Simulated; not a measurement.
# Ga3Mg3Rb3, PBEsol: a self-consistent calculation at fixed positions

Program: an electronic-structure code (development build), plane waves with its own PAW datasets. The cell is a known structure type with other elements put in, at an estimated volume. It was generated, and needn't be a real material.

## Input

Lengths are in Å, energies in eV and positions fractional. Keys for the starting density, mixing and convergence are left out.

```yaml
crystal:
  lattice:
    - [3.96434, 6.866436, 0.0]
    - [-3.96434, 6.866436, 0.0]
    - [0.0, 0.0, 4.803647]
  atoms:
    - { symbol: Ga, position: [0.6667, 0.6666, 0.5] }
    - { symbol: Ga, position: [0.3333, 0.3334, 0.5] }
    - { symbol: Mg, position: [0.7558, 0.2442, 0.5] }
    - { symbol: Mg, position: [0.2442, 0.0, 0.5] }
    - { symbol: Mg, position: [0.0, 0.7558, 0.5] }
    - { symbol: Ga, position: [0.0, 0.0, 0.0] }
    - { symbol: Rb, position: [0.42356, 0.57644, 0.0] }
    - { symbol: Rb, position: [0.57644, 0.0, 0.0] }
    - { symbol: Rb, position: [0.0, 0.42356, 0.0] }
kpoints:
  mp_grid: { grid: [3, 3, 4], shift: [0.0, 0.0, 0.5] }
magnetization:
  spin_polarized: false
scf:
  occupations: { method: fermi_dirac }
  lower_state_search: "off"
hamiltonian:
  pseudopotentials: { kind: paw }
  xc: pbesol
basis:
  ecutwfc: 420
```

## Result

- Free energy: -26614.9168 eV per cell, -2957.2130 eV per atom (its zero depends on the PAW datasets)
- Energy extrapolated to zero smearing: -26614.7860 eV per cell
- Valence electrons: 96
- k-points at the start of the run: 8
- Spin: not polarised

Electrons near each atom are the smooth valence density's integral over a sphere (radii in Å: Ga 1.40, Mg 1.40, Rb 1.40). The spheres may overlap, only waves up to 11 Å⁻¹ are summed, and the values aren't ionic charges.

| Atom | Electrons |
|---|---|
| Ga 1 | 11.79 |
| Ga 2 | 11.79 |
| Mg 3 | 8.81 |
| Mg 4 | 8.81 |
| Mg 5 | 8.81 |
| Ga 6 | 11.83 |
| Rb 7 | 7.49 |
| Rb 8 | 7.49 |
| Rb 9 | 7.49 |

Long-wave Fourier components of the smooth valence density, as its integral over the cell times exp(-iG·r), in electrons:

| h k l | d, Å | Re | Im |
|---|---|---|---|
| 0 1 0 | 6.866 | 4.03 | 0.00 |
| 1 0 0 | 6.866 | 4.05 | 0.00 |
| 1 1 0 | 6.866 | 4.05 | 0.00 |
| 0 0 1 | 4.804 | -17.4 | 0.00 |
| 1 -1 0 | 3.964 | 17.0 | -5.55 |
| 1 2 0 | 3.964 | 17.0 | -5.55 |
| 2 1 0 | 3.964 | 17.0 | 5.55 |
| 0 1 1 | 3.936 | 8.03 | 0.00 |
| 0 1 -1 | 3.936 | 8.03 | 0.00 |
| 1 0 1 | 3.936 | 8.02 | 0.00 |
| 1 0 -1 | 3.936 | 8.02 | 0.00 |
| 1 1 1 | 3.936 | 8.02 | 0.00 |
| 1 1 -1 | 3.936 | 8.02 | 0.00 |
| 0 2 0 | 3.433 | 3.12 | 0.00 |

This state isn't known to be the ground state.
